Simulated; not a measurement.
# CsF6Y, r2SCAN: a self-consistent calculation at fixed positions

Program: an electronic-structure code (development build), plane waves with its own PAW datasets. The cell is a known structure type with other elements put in, at an estimated volume. It was generated, and needn't be a real material.

## Input

Lengths are in Å, energies in eV and positions fractional. Keys for the starting density, mixing and convergence are left out.

```yaml
crystal:
  lattice:
    - [5.443547, 0.0, 0.0]
    - [-0.521744, 5.418485, 0.0]
    - [-0.521744, -0.574391, 5.387956]
  atoms:
    - { symbol: Cs, position: [0.5, 0.5, 0.5] }
    - { symbol: F, position: [0.6789, 0.8036, 0.0813] }
    - { symbol: F, position: [0.0813, 0.6789, 0.8036] }
    - { symbol: F, position: [0.8036, 0.0813, 0.6789] }
    - { symbol: F, position: [0.3211, 0.1964, 0.9187] }
    - { symbol: F, position: [0.9187, 0.3211, 0.1964] }
    - { symbol: F, position: [0.1964, 0.9187, 0.3211] }
    - { symbol: "Y", position: [0.0, 0.0, 0.0] }
kpoints:
  mp_grid: { grid: [4, 4, 4], shift: [0.5, 0.5, 0.5] }
magnetization:
  spin_polarized: false
scf:
  occupations: { method: fermi_dirac, width: 0.0134 }
  lower_state_search: "off"
hamiltonian:
  pseudopotentials: { kind: paw }
  xc: r2scan
basis:
  ecutwfc: 500
```

## Result

- Free energy: -14407.1803 eV per cell, -1800.8975 eV per atom (its zero depends on the PAW datasets)
- Energy extrapolated to zero smearing: -14407.1648 eV per cell
- Valence electrons: 62
- k-points at the start of the run: 12
- Spin: not polarised

Electrons near each atom are the smooth valence density's integral over a sphere (radii in Å: Cs 1.40, F 0.96, Y 1.40). The spheres may overlap, only waves up to 11 Å⁻¹ are summed, and the values aren't ionic charges.

| Atom | Electrons |
|---|---|
| Cs 1 | 6.66 |
| F 2 | 6.62 |
| F 3 | 6.62 |
| F 4 | 6.62 |
| F 5 | 6.62 |
| F 6 | 6.62 |
| F 7 | 6.62 |
| Y 8 | 9.45 |

Long-wave Fourier components of the smooth valence density, as its integral over the cell times exp(-iG·r), in electrons:

| h k l | d, Å | Re | Im |
|---|---|---|---|
| 1 0 0 | 5.388 | 12.2 | 0.00 |
| 0 0 1 | 5.388 | 12.2 | 0.00 |
| 0 1 0 | 5.388 | 12.2 | 0.00 |
| 1 -1 0 | 4.029 | 8.05 | 0.00 |
| 0 1 -1 | 4.029 | 8.05 | 0.00 |
| 1 0 -1 | 4.029 | 8.05 | 0.00 |
| 0 1 1 | 3.623 | 8.28 | 0.00 |
| 1 0 1 | 3.623 | 8.28 | 0.00 |
| 1 1 0 | 3.623 | 8.28 | 0.00 |
| 1 -1 1 | 3.227 | 7.08 | 0.00 |
| 1 -1 -1 | 3.227 | 7.08 | 0.00 |
| 1 1 -1 | 3.227 | 7.08 | 0.00 |
| 1 1 1 | 2.826 | -26.8 | 0.00 |
| 2 0 0 | 2.694 | -2.08 | 0.00 |

This state isn't known to be the ground state.
